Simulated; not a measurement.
# Sr4N2Br2, r2SCAN: a self-consistent calculation at fixed positions

Program: an electronic-structure code (development build), plane waves with its own PAW datasets. The cell is strained, with displaced atoms. It was generated, and needn't be a real material.

## Input

Lengths are in Å, energies in eV and positions fractional. Keys for the starting density, mixing and convergence are left out.

```yaml
crystal:
  lattice:
    - [5.990781, 3.438418, -0.039938]
    - [-1.957778, 3.37061, 0.024869]
    - [-0.079557, -2.239846, 7.219222]
  atoms:
    - { symbol: Sr, position: [0.132573, 0.396026, 0.687494] }
    - { symbol: Sr, position: [0.624033, 0.82551, 0.69271] }
    - { symbol: Sr, position: [0.377754, 0.194005, 0.2784] }
    - { symbol: Sr, position: [0.909054, 0.631181, 0.298578] }
    - { symbol: "N", position: [0.269541, 0.773731, 0.505601] }
    - { symbol: "N", position: [0.764828, 0.268542, 0.518456] }
    - { symbol: Br, position: [0.971374, 0.120998, 0.998525] }
    - { symbol: Br, position: [0.494386, 0.497953, 0.018734] }
kpoints:
  mp_grid: { grid: [3, 5, 3], shift: [0.0, 0.5, 0.0] }
magnetization:
  spin_polarized: false
scf:
  occupations: { method: fermi_dirac }
  lower_state_search: "off"
hamiltonian:
  pseudopotentials: { kind: paw }
  xc: r2scan
basis:
  ecutwfc: 500
```

## Result

- Free energy: -20586.5303 eV per cell, -2573.3163 eV per atom (its zero depends on the PAW datasets)
- Energy extrapolated to zero smearing: -20586.5302 eV per cell
- Valence electrons: 64
- k-points at the start of the run: 23
- Spin: not polarised

Electrons near each atom are the smooth valence density's integral over a sphere (radii in Å: Sr 1.40, N 1.02, Br 1.40). The spheres may overlap, only waves up to 11 Å⁻¹ are summed, and the values aren't ionic charges.

| Atom | Electrons |
|---|---|
| Sr 1 | 8.12 |
| Sr 2 | 8.12 |
| Sr 3 | 8.10 |
| Sr 4 | 8.12 |
| N 5 | 4.67 |
| N 6 | 4.63 |
| Br 7 | 6.24 |
| Br 8 | 6.23 |

Long-wave Fourier components of the smooth valence density, as the integral over the cell of the density times exp(-iG·r), in electrons:

| h k l | d, Å | Re | Im |
|---|---|---|---|
| 0 0 1 | 7.224 | -8.28 | -0.54 |
| 1 0 0 | 6.809 | 0.44 | -0.66 |
| 1 0 -1 | 5.433 | 0.60 | 1.07 |
| 1 0 1 | 4.584 | -2.17 | 0.39 |
| 0 1 0 | 3.775 | -4.93 | -2.45 |
| 0 1 -1 | 3.751 | 2.95 | -4.18 |
| 0 0 2 | 3.612 | -2.34 | -4.63 |
| 1 0 -2 | 3.440 | 0.27 | -0.56 |
| 2 0 0 | 3.404 | 1.05 | 2.80 |
| 1 -1 0 | 3.369 | 0.00 | 3.04 |
| 1 1 -1 | 3.344 | 0.46 | -0.69 |
| 2 0 -1 | 3.302 | -5.49 | 4.86 |
| 1 1 0 | 3.238 | -5.86 | -0.67 |
| 1 -1 1 | 3.230 | -6.19 | 0.56 |

This state isn't known to be the ground state.
